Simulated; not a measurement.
# RbHgF3, PBEsol with spin-orbit coupling: a self-consistent calculation at fixed positions

Program: an electronic-structure code (development build), plane waves with its own PAW datasets. The cell matches entry 1527534 of the Crystallography Open Database, at 1.016 times its volume per atom.

## Input

Lengths are in Å, energies in eV and positions fractional. Keys for the starting density, mixing and convergence are left out.

```yaml
crystal:
  lattice:
    - [4.493191, 0.0, 0.0]
    - [0.0, 4.493191, 0.0]
    - [0.0, 0.0, 4.493191]
  atoms:
    - { symbol: Rb, position: [0.0, 0.0, 0.0] }
    - { symbol: Hg, position: [0.5, 0.5, 0.5] }
    - { symbol: F, position: [0.0, 0.5, 0.5] }
    - { symbol: F, position: [0.5, 0.0, 0.5] }
    - { symbol: F, position: [0.5, 0.5, 0.0] }
kpoints:
  mp_grid: { grid: [4, 4, 4], shift: [0.5, 0.5, 0.5] }
magnetization:
  noncollinear: true
  spin_orbit: true
scf:
  occupations: { method: fermi_dirac }
hamiltonian:
  pseudopotentials: { kind: paw_fr }
  xc: pbesol
basis:
  ecutwfc: 420
```

## Result

- Free energy: -19327.9990 eV per cell, -3865.5998 eV per atom (its zero depends on the PAW datasets)
- Energy extrapolated to zero smearing: -19327.9988 eV per cell
- Valence electrons: 50
- k-points at the start of the run: 4
- Spin: spinor wavefunctions, with every site's spin moment under 0.01 μB

Electrons near each atom are the smooth valence density's integral over a sphere (radii in Å: Rb 1.40, Hg 1.40, F 0.96). The spheres may overlap, only waves up to 11 Å⁻¹ are summed, and the values aren't ionic charges.

| Atom | Electrons |
|---|---|
| Rb 1 | 7.43 |
| Hg 2 | 18.50 |
| F 3 | 6.66 |
| F 4 | 6.66 |
| F 5 | 6.66 |

Long-wave Fourier components of the smooth valence density, as its integral over the cell times exp(-iG·r), in electrons:

| h k l | d, Å | Re | Im |
|---|---|---|---|
| 0 0 1 | 4.493 | -16.1 | 0.00 |
| 0 1 0 | 4.493 | -16.1 | 0.00 |
| 1 0 0 | 4.493 | -16.1 | 0.00 |
| 0 1 1 | 3.177 | 11.8 | 0.00 |
| 0 1 -1 | 3.177 | 11.8 | 0.00 |
| 1 0 1 | 3.177 | 11.8 | 0.00 |
| 1 0 -1 | 3.177 | 11.8 | 0.00 |
| 1 1 0 | 3.177 | 11.8 | 0.00 |
| 1 -1 0 | 3.177 | 11.8 | 0.00 |
| 1 1 1 | 2.594 | 7.45 | 0.00 |
| 1 1 -1 | 2.594 | 7.45 | 0.00 |
| 1 -1 1 | 2.594 | 7.45 | 0.00 |
| 1 -1 -1 | 2.594 | 7.45 | 0.00 |
| 0 0 2 | 2.247 | 25.2 | 0.00 |

This state isn't known to be the ground state.
